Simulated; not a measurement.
# EuF, PBE: a self-consistent calculation at fixed positions

Program: an electronic-structure code (development build), plane waves with its own PAW datasets. The cell is a crystal's, with a point defect. It was generated, and needn't be a real material.

## Input

Lengths are in Å, energies in eV and positions fractional. Keys for the starting density, mixing and convergence are left out.

```yaml
crystal:
  lattice:
    - [0.077767, 2.898623, 2.916429]
    - [2.908614, 0.065819, 2.928377]
    - [2.935257, 2.937213, 0.039176]
  atoms:
    - { symbol: Eu, position: [0.011129, 0.002725, 0.021465] }
    - { symbol: F, position: [0.732767, 0.793584, 0.750059] }
kpoints:
  mp_grid: { grid: [6, 5, 5], shift: [0.5, 0.0, 0.0] }
magnetization:
  spin_polarized: false
scf:
  occupations: { method: fermi_dirac }
  lower_state_search: "off"
hamiltonian:
  pseudopotentials: { kind: paw }
  xc: pbe
basis:
  ecutwfc: 420
```

## Result

- Free energy: -9570.3914 eV per cell, -4785.1957 eV per atom (its zero depends on the PAW datasets)
- Energy extrapolated to zero smearing: -9569.9701 eV per cell
- Valence electrons: 24
- k-points at the start of the run: 75
- Spin: not polarised

Electrons near each atom are the smooth valence density's integral over a sphere (radii in Å: Eu 1.40, F 0.96). The spheres may overlap, only waves up to 11 Å⁻¹ are summed, and the values aren't ionic charges.

| Atom | Electrons |
|---|---|
| Eu 1 | 14.71 |
| F 2 | 6.70 |

Long-wave Fourier components of the smooth valence density, as its integral over the cell times exp(-iG·r), in electrons:

| h k l | d, Å | Re | Im |
|---|---|---|---|
| 1 1 1 | 3.408 | 9.51 | -7.99 |
| 0 0 1 | 3.347 | 10.5 | 4.24 |
| 0 1 0 | 3.305 | 12.0 | 5.24 |
| 1 0 0 | 3.287 | 9.78 | 4.86 |
| 1 1 0 | 2.902 | 4.02 | 0.08 |
| 1 0 1 | 2.884 | 3.78 | -2.49 |
| 0 1 1 | 2.881 | 4.03 | 0.05 |
| 1 1 2 | 2.076 | 10.1 | -2.91 |
| 1 2 1 | 2.063 | 9.90 | -3.26 |
| 2 1 1 | 2.055 | 10.1 | -2.04 |
| 0 1 -1 | 2.037 | 10.1 | -0.38 |
| 1 0 -1 | 2.027 | 10.2 | 0.84 |
| 1 -1 0 | 2.002 | 9.74 | 1.19 |
| 2 2 1 | 1.767 | 5.66 | 1.78 |

This state isn't known to be the ground state.
